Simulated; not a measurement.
# NaO2Cu, a composed functional: a self-consistent calculation at fixed positions

Program: an electronic-structure code (development build), plane waves with its own PAW datasets. The cell matches entry 1529687 of the Crystallography Open Database, at 1.029 times its volume per atom.

## Input

Lengths are in Å, energies in eV and positions fractional. Keys for the starting density, mixing and convergence are left out.

```yaml
crystal:
  lattice:
    - [3.2060681, 1.38687988, 0.0]
    - [3.2060681, -1.38687988, 0.0]
    - [3.15177211, 0.0, -5.29408103]
  atoms:
    - { symbol: Na, position: [0.5, 0.5, 0.5] }
    - { symbol: O, position: [0.3334, 0.3334, 0.2227] }
    - { symbol: O, position: [0.6666, 0.6666, 0.7773] }
    - { symbol: Cu, position: [0.0, 0.0, 0.0] }
kpoints:
  mp_grid: { grid: [7, 7, 4], shift: [0.0, 0.0, 0.5] }
magnetization:
  spin_polarized: false
scf:
  occupations: { method: fermi_dirac }
  lower_state_search: "off"
hamiltonian:
  pseudopotentials: { kind: paw }
  xc: { exchange: slater, correlation: pbe }
basis:
  ecutwfc: 420
```

## Result

- Free energy: -9072.4129 eV per cell, -2268.1032 eV per atom (its zero depends on the PAW datasets)
- Energy extrapolated to zero smearing: -9072.4019 eV per cell
- Valence electrons: 40
- k-points at the start of the run: 56
- Spin: not polarised

Electrons near each atom are the smooth valence density's integral over a sphere (radii in Å: Na 1.40, O 0.95, Cu 1.40). The spheres may overlap, only waves up to 11 Å⁻¹ are summed, and the values aren't ionic charges.

| Atom | Electrons |
|---|---|
| Na 1 | 8.45 |
| O 2 | 5.54 |
| O 3 | 5.54 |
| Cu 4 | 19.64 |

Long-wave Fourier components of the smooth valence density, as its integral over the cell times exp(-iG·r), in electrons:

| h k l | d, Å | Re | Im |
|---|---|---|---|
| 0 0 1 | 5.294 | 11.1 | 0.00 |
| 1 1 1 | 3.206 | 14.9 | 0.00 |
| 1 1 0 | 2.755 | 16.0 | 0.00 |
| 1 1 2 | 2.730 | 26.2 | 0.00 |
| 0 0 2 | 2.647 | 12.2 | 0.00 |
| 0 1 0 | 2.478 | 3.16 | 0.00 |
| 1 0 0 | 2.478 | 3.16 | 0.00 |
| 0 1 1 | 2.473 | 12.0 | 0.00 |
| 1 0 1 | 2.473 | 12.0 | 0.00 |
| 0 1 -1 | 2.069 | 21.9 | 0.00 |
| 1 0 -1 | 2.069 | 21.9 | 0.00 |
| 0 1 2 | 2.061 | 7.26 | 0.00 |
| 1 0 2 | 2.061 | 7.26 | 0.00 |
| 1 1 -1 | 2.051 | 0.44 | 0.00 |

This state isn't known to be the ground state.
